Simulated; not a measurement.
# B2U, a composed functional: a self-consistent calculation at fixed positions

Program: an electronic-structure code (development build), plane waves with its own PAW datasets. The cell is a known structure type with other elements put in, at an estimated volume. It was generated, and needn't be a real material.

## Input

Lengths are in Å, energies in eV and positions fractional. Keys for the starting density, mixing and convergence are left out.

```yaml
crystal:
  lattice:
    - [3.611677, 0.0, 0.0]
    - [-1.805838, 3.127806, 0.0]
    - [0.0, 0.0, 3.4401]
  atoms:
    - { symbol: B, position: [0.3333, 0.6667, 0.5] }
    - { symbol: B, position: [0.6666, 0.3333, 0.5] }
    - { symbol: U, position: [0.0, 0.0, 0.0] }
kpoints:
  mp_grid: { grid: [6, 6, 5], shift: [0.0, 0.0, 0.5] }
magnetization:
  spin_polarized: false
scf:
  occupations: { method: fermi_dirac }
  lower_state_search: "off"
hamiltonian:
  pseudopotentials: { kind: paw }
  xc: { exchange: { b88: 0.3, pbe: 0.7 }, correlation: lda }
basis:
  ecutwfc: 420
```

## Result

- Free energy: -14534.4335 eV per cell, -4844.8112 eV per atom (its zero depends on the PAW datasets)
- Energy extrapolated to zero smearing: -14534.3250 eV per cell
- Valence electrons: 20
- k-points at the start of the run: 39
- Spin: not polarised

Electrons near each atom are the smooth valence density's integral over a sphere (radii in Å: B 1.15, U 1.40). The spheres may overlap, only waves up to 11 Å⁻¹ are summed, and the values aren't ionic charges.

| Atom | Electrons |
|---|---|
| B 1 | 2.85 |
| B 2 | 2.85 |
| U 3 | 11.02 |

Long-wave Fourier components of the smooth valence density, as the integral over the cell of the density times exp(-iG·r), in electrons:

| h k l | d, Å | Re | Im |
|---|---|---|---|
| 0 0 1 | 3.440 | 3.39 | 0.00 |
| 0 1 0 | 3.128 | 4.28 | 0.00 |
| 1 -1 0 | 3.128 | 4.28 | 0.00 |
| 1 0 0 | 3.128 | 4.28 | 0.00 |
| 0 1 1 | 2.314 | 3.88 | 0.00 |
| 0 1 -1 | 2.314 | 3.88 | 0.00 |
| 1 0 1 | 2.314 | 3.88 | 0.00 |
| 1 0 -1 | 2.314 | 3.88 | 0.00 |
| 1 -1 1 | 2.314 | 3.88 | 0.00 |
| 1 -1 -1 | 2.314 | 3.88 | 0.00 |
| 1 1 0 | 1.806 | 1.94 | 0.00 |
| 1 -2 0 | 1.806 | 1.94 | 0.00 |
| 2 -1 0 | 1.806 | 1.94 | 0.00 |
| 0 0 2 | 1.720 | 1.22 | 0.00 |

This state isn't known to be the ground state.
